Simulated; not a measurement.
# TeClCd3S3, PBE: a self-consistent calculation at fixed positions

Program: an electronic-structure code (development build), plane waves with its own PAW datasets. The cell is a known structure type with other elements put in, then strained and with its atoms displaced. It was generated, and needn't be a real material.

## Input

Lengths are in Å, energies in eV and positions fractional. Keys for the starting density, mixing and convergence are left out.

```yaml
crystal:
  lattice:
    - [3.880153, 2.208239, 3.683211]
    - [-3.811226, 2.243871, 3.588214]
    - [0.065322, -4.365658, 3.582734]
  atoms:
    - { symbol: Te, position: [0.253872, 0.247395, 0.267466] }
    - { symbol: Cl, position: [0.56353, 0.564053, 0.570824] }
    - { symbol: Cd, position: [0.775165, 0.18313, 0.77709] }
    - { symbol: Cd, position: [0.777206, 0.768429, 0.190523] }
    - { symbol: Cd, position: [0.206056, 0.760081, 0.7795] }
    - { symbol: S, position: [0.962538, 0.46812, 0.973283] }
    - { symbol: S, position: [0.980204, 0.965276, 0.45365] }
    - { symbol: S, position: [0.482351, 0.955538, 0.98053] }
kpoints:
  mp_grid: { grid: [3, 3, 3], shift: [0.0, 0.0, 0.0] }
magnetization:
  spin_polarized: false
scf:
  occupations: { method: fermi_dirac }
  lower_state_search: "off"
hamiltonian:
  pseudopotentials: { kind: paw }
  xc: pbe
basis:
  ecutwfc: 420
```

## Result

- Free energy: -35528.6786 eV per cell, -4441.0848 eV per atom (its zero depends on the PAW datasets)
- Energy extrapolated to zero smearing: -35528.5837 eV per cell
- Valence electrons: 101
- k-points at the start of the run: 14
- Spin: not polarised

Electrons near each atom are the smooth valence density's integral over a sphere (radii in Å: Te 1.40, Cl 1.28, Cd 1.40, S 1.32). The spheres may overlap, only waves up to 11 Å⁻¹ are summed, and the values aren't ionic charges.

| Atom | Electrons |
|---|---|
| Te 1 | 14.08 |
| Cl 2 | 6.28 |
| Cd 3 | 18.91 |
| Cd 4 | 19.07 |
| Cd 5 | 18.89 |
| S 6 | 5.54 |
| S 7 | 5.48 |
| S 8 | 5.54 |

Long-wave Fourier components of the smooth valence density, as its integral over the cell times exp(-iG·r), in electrons:

| h k l | d, Å | Re | Im |
|---|---|---|---|
| 1 0 0 | 5.723 | 9.51 | 7.78 |
| 0 1 0 | 5.649 | 9.70 | 9.17 |
| 0 0 1 | 5.593 | 10.8 | 7.41 |
| 1 0 1 | 4.237 | 4.26 | 6.87 |
| 1 1 0 | 4.222 | 3.68 | 6.78 |
| 0 1 1 | 4.135 | 3.45 | 7.61 |
| 1 -1 0 | 3.845 | 0.13 | 2.13 |
| 0 1 -1 | 3.831 | 0.96 | 2.91 |
| 1 0 -1 | 3.799 | 0.68 | 3.38 |
| 1 1 1 | 3.617 | -11.7 | 53.9 |
| 1 -1 1 | 3.200 | -16.5 | -46.4 |
| 1 1 -1 | 3.167 | -8.33 | -46.5 |
| 1 -1 -1 | 3.138 | -7.89 | 47.5 |
| 2 0 0 | 2.862 | -35.5 | 1.91 |

This state isn't known to be the ground state.
